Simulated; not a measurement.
# Cl, PBE: a self-consistent calculation at fixed positions

Program: an electronic-structure code (development build), plane waves with its own PAW datasets. The system is an isolated atom, molecule or cluster in a periodic box.

## Input

Lengths are in Å, energies in eV and positions fractional. Keys for the starting density, mixing and convergence are left out.

```yaml
crystal:
  lattice:
    - [8.344643, 0.0, 0.0]
    - [0.0, 5.279449, 0.0]
    - [0.0, 0.0, 8.264384]
  atoms:
    - { symbol: Cl, position: [0.529638, 0.596464, 0.907565] }
kpoints:
  mp_grid: { grid: [1, 1, 1], shift: [0.0, 0.0, 0.0] }
magnetization:
  spin_polarized: false
scf:
  occupations: { method: fermi_dirac }
  lower_state_search: "off"
hamiltonian:
  pseudopotentials: { kind: paw }
  xc: pbe
basis:
  ecutwfc: 420
```

## Result

- Free energy: -1077.9060 eV per cell, -1077.9060 eV per atom (its zero depends on the PAW datasets)
- Energy extrapolated to zero smearing: -1077.7710 eV per cell
- Valence electrons: 7
- k-points at the start of the run: 1
- Spin: not polarised

Electrons near each atom are the smooth valence density's integral over a sphere (radii in Å: Cl 1.28). The spheres may overlap, only waves up to 11 Å⁻¹ are summed, and the values aren't ionic charges.

| Atom | Electrons |
|---|---|
| Cl 1 | 5.82 |

Long-wave Fourier components of the smooth valence density, as its integral over the cell times exp(-iG·r), in electrons:

| h k l | d, Å | Re | Im |
|---|---|---|---|
| 1 0 0 | 8.345 | -6.24 | 1.18 |
| 0 0 1 | 8.264 | 5.30 | 3.48 |
| 1 0 1 | 5.872 | -5.31 | -2.21 |
| 1 0 -1 | 5.872 | -4.14 | 3.99 |
| 0 1 0 | 5.279 | -4.54 | 3.15 |
| 1 1 0 | 4.462 | 3.53 | -3.58 |
| 1 -1 0 | 4.462 | 4.59 | 2.05 |
| 0 1 1 | 4.449 | -5.01 | 0.13 |
| 0 1 -1 | 4.449 | -1.88 | 4.65 |
| 2 0 0 | 4.172 | 4.44 | -1.74 |
| 0 0 2 | 4.132 | 1.88 | 4.34 |
| 1 1 1 | 3.926 | 4.47 | -0.96 |
| 1 1 -1 | 3.926 | 0.90 | -4.48 |
| 1 -1 1 | 3.926 | 2.46 | 3.84 |

This state isn't known to be the ground state.
